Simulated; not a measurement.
# Na4C8Ag4N8, a composed functional: a self-consistent calculation at fixed positions

Program: an electronic-structure code (development build), plane waves with its own PAW datasets. The cell is strained, with displaced atoms. It was generated, and needn't be a real material.

## Input

Lengths are in Å, energies in eV and positions fractional. Keys for the starting density, mixing and convergence are left out.

```yaml
crystal:
  lattice:
    - [3.284691, 5.672247, -0.032001]
    - [3.301214, -1.900505, 0.019169]
    - [0.588943, 0.118164, -17.773348]
  atoms:
    - { symbol: Na, position: [0.459803, 0.528194, 0.246431] }
    - { symbol: Na, position: [0.972889, 0.015896, 0.249562] }
    - { symbol: Na, position: [0.022116, 0.995763, 0.74982] }
    - { symbol: Na, position: [0.518341, 0.459047, 0.750714] }
    - { symbol: C, position: [0.426212, 0.01994, 0.884543] }
    - { symbol: C, position: [0.903793, 0.488391, 0.895903] }
    - { symbol: C, position: [0.215906, 0.376356, 0.600798] }
    - { symbol: C, position: [0.717022, 0.900005, 0.610227] }
    - { symbol: C, position: [0.102288, 0.524398, 0.114455] }
    - { symbol: C, position: [0.582205, 0.016581, 0.110289] }
    - { symbol: C, position: [0.290705, 0.094417, 0.392108] }
    - { symbol: C, position: [0.784049, 0.594681, 0.38991] }
    - { symbol: Ag, position: [0.245033, 0.22601, 0.503056] }
    - { symbol: Ag, position: [0.752982, 0.778984, 0.506152] }
    - { symbol: Ag, position: [0.007891, 0.494176, 0.998371] }
    - { symbol: Ag, position: [0.509151, 0.970773, 0.004004] }
    - { symbol: "N", position: [0.356632, 0.977351, 0.821132] }
    - { symbol: "N", position: [0.851469, 0.489211, 0.825863] }
    - { symbol: "N", position: [0.190049, 0.510311, 0.672457] }
    - { symbol: "N", position: [0.688547, 0.992295, 0.674859] }
    - { symbol: "N", position: [0.166321, 0.544975, 0.172021] }
    - { symbol: "N", position: [0.664755, 0.976623, 0.164726] }
    - { symbol: "N", position: [0.305681, 0.011717, 0.330466] }
    - { symbol: "N", position: [0.808675, 0.471531, 0.333868] }
kpoints:
  mp_grid: { grid: [3, 5, 1], shift: [0.0, 0.5, 0.5] }
magnetization:
  spin_polarized: false
scf:
  occupations: { method: fermi_dirac, width: 0.0787 }
  lower_state_search: "off"
hamiltonian:
  pseudopotentials: { kind: paw }
  xc: { exchange: { rpbe: 0.4, b88: 0.6 }, correlation: pbe }
basis:
  ecutwfc: 420
```

## Result

- Free energy: -41466.2861 eV per cell, -1727.7619 eV per atom (its zero depends on the PAW datasets)
- Energy extrapolated to zero smearing: -41466.2861 eV per cell
- Valence electrons: 184
- k-points at the start of the run: 8
- Spin: not polarised

Electrons near each atom are the smooth valence density's integral over a sphere (radii in Å: Na 1.40, C 1.06, Ag 1.40, N 1.02). The spheres may overlap, only waves up to 11 Å⁻¹ are summed, and the values aren't ionic charges.

| Atom | Electrons |
|---|---|
| Na 1 | 8.22 |
| Na 2 | 8.19 |
| Na 3 | 8.23 |
| Na 4 | 8.25 |
| C 5 | 4.25 |
| C 6 | 4.16 |
| C 7 | 4.03 |
| C 8 | 4.48 |
| C 9 | 4.73 |
| C 10 | 4.80 |
| C 11 | 4.67 |
| C 12 | 4.75 |
| Ag 13 | 18.42 |
| Ag 14 | 18.22 |
| Ag 15 | 18.19 |
| Ag 16 | 18.16 |
| N 17 | 5.15 |
| N 18 | 5.00 |
| N 19 | 4.84 |
| N 20 | 5.20 |
| N 21 | 5.45 |
| N 22 | 5.41 |
| N 23 | 5.37 |
| N 24 | 5.44 |

Long-wave Fourier components of the smooth valence density, as its integral over the cell times exp(-iG·r), in electrons:

| h k l | d, Å | Re | Im |
|---|---|---|---|
| 0 0 1 | 17.773 | -0.19 | 1.02 |
| 0 0 2 | 8.887 | 22.4 | -3.14 |
| 1 0 0 | 6.552 | 0.23 | -0.54 |
| 1 0 1 | 6.203 | -2.96 | 0.66 |
| 1 0 -1 | 6.094 | 0.10 | 0.62 |
| 0 0 3 | 5.924 | -1.32 | 0.00 |
| 1 0 2 | 5.344 | 0.82 | 2.72 |
| 1 0 -2 | 5.207 | 1.26 | 0.00 |
| 1 0 3 | 4.455 | 0.16 | 4.11 |
| 0 0 4 | 4.443 | 56.4 | -4.14 |
| 1 0 -3 | 4.336 | 0.63 | -1.84 |
| 0 1 0 | 3.808 | 5.38 | 1.69 |
| 0 1 1 | 3.740 | -2.69 | 3.64 |
| 1 0 4 | 3.725 | 2.04 | 0.50 |

This state isn't known to be the ground state.
